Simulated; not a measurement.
# TiNaS2, a composed functional: a self-consistent calculation at fixed positions

Program: an electronic-structure code (development build), plane waves with its own PAW datasets. The cell is strained, with displaced atoms. It was generated, and needn't be a real material.

## Input

Lengths are in Å, energies in eV and positions fractional. Keys for the starting density, mixing and convergence are left out.

```yaml
crystal:
  lattice:
    - [1.668723, 3.014266, 0.004449]
    - [-1.739385, 3.055062, 0.010016]
    - [-1.726838, 1.048464, 6.925245]
  atoms:
    - { symbol: Ti, position: [0.021237, 0.963385, 0.001326] }
    - { symbol: Na, position: [0.499588, 0.017962, 0.485092] }
    - { symbol: S, position: [0.279656, 0.444512, 0.836208] }
    - { symbol: S, position: [0.747081, 0.515707, 0.192801] }
kpoints:
  mp_grid: { grid: [6, 6, 3], shift: [0.0, 0.5, 0.0] }
magnetization:
  spin_polarized: false
scf:
  occupations: { method: fermi_dirac }
  lower_state_search: "off"
hamiltonian:
  pseudopotentials: { kind: paw }
  xc: { exchange: { pbe: 0.73, rpbe: 0.27 }, correlation: pbe }
basis:
  ecutwfc: 420
```

## Result

- Free energy: -5798.5191 eV per cell, -1449.6298 eV per atom (its zero depends on the PAW datasets)
- Energy extrapolated to zero smearing: -5798.4699 eV per cell
- Valence electrons: 33
- k-points at the start of the run: 54
- Spin: not polarised

Electrons near each atom are the smooth valence density's integral over a sphere (radii in Å: Ti 1.40, Na 1.40, S 1.32). The spheres may overlap, only waves up to 11 Å⁻¹ are summed, and the values aren't ionic charges.

| Atom | Electrons |
|---|---|
| Ti 1 | 11.48 |
| Na 2 | 8.26 |
| S 3 | 5.65 |
| S 4 | 5.56 |

Long-wave Fourier components of the smooth valence density, as its integral over the cell times exp(-iG·r), in electrons:

| h k l | d, Å | Re | Im |
|---|---|---|---|
| 0 0 1 | 6.920 | 6.99 | -1.29 |
| 0 0 2 | 3.460 | 10.8 | 1.95 |
| 1 1 0 | 3.000 | 0.03 | 1.42 |
| 0 1 1 | 2.973 | -0.74 | 1.70 |
| 1 1 1 | 2.916 | 8.85 | 0.79 |
| 1 0 0 | 2.912 | -0.01 | -0.93 |
| 0 1 0 | 2.879 | 8.54 | 0.27 |
| 1 0 -1 | 2.830 | 8.84 | -1.52 |
| 1 1 -1 | 2.614 | 16.0 | -0.12 |
| 0 1 2 | 2.604 | 15.7 | 1.65 |
| 1 0 1 | 2.559 | 15.7 | -0.89 |
| 1 1 2 | 2.455 | -2.38 | 0.38 |
| 0 1 -1 | 2.427 | -2.09 | 2.24 |
| 1 0 -2 | 2.401 | -2.28 | 0.17 |

This state isn't known to be the ground state.
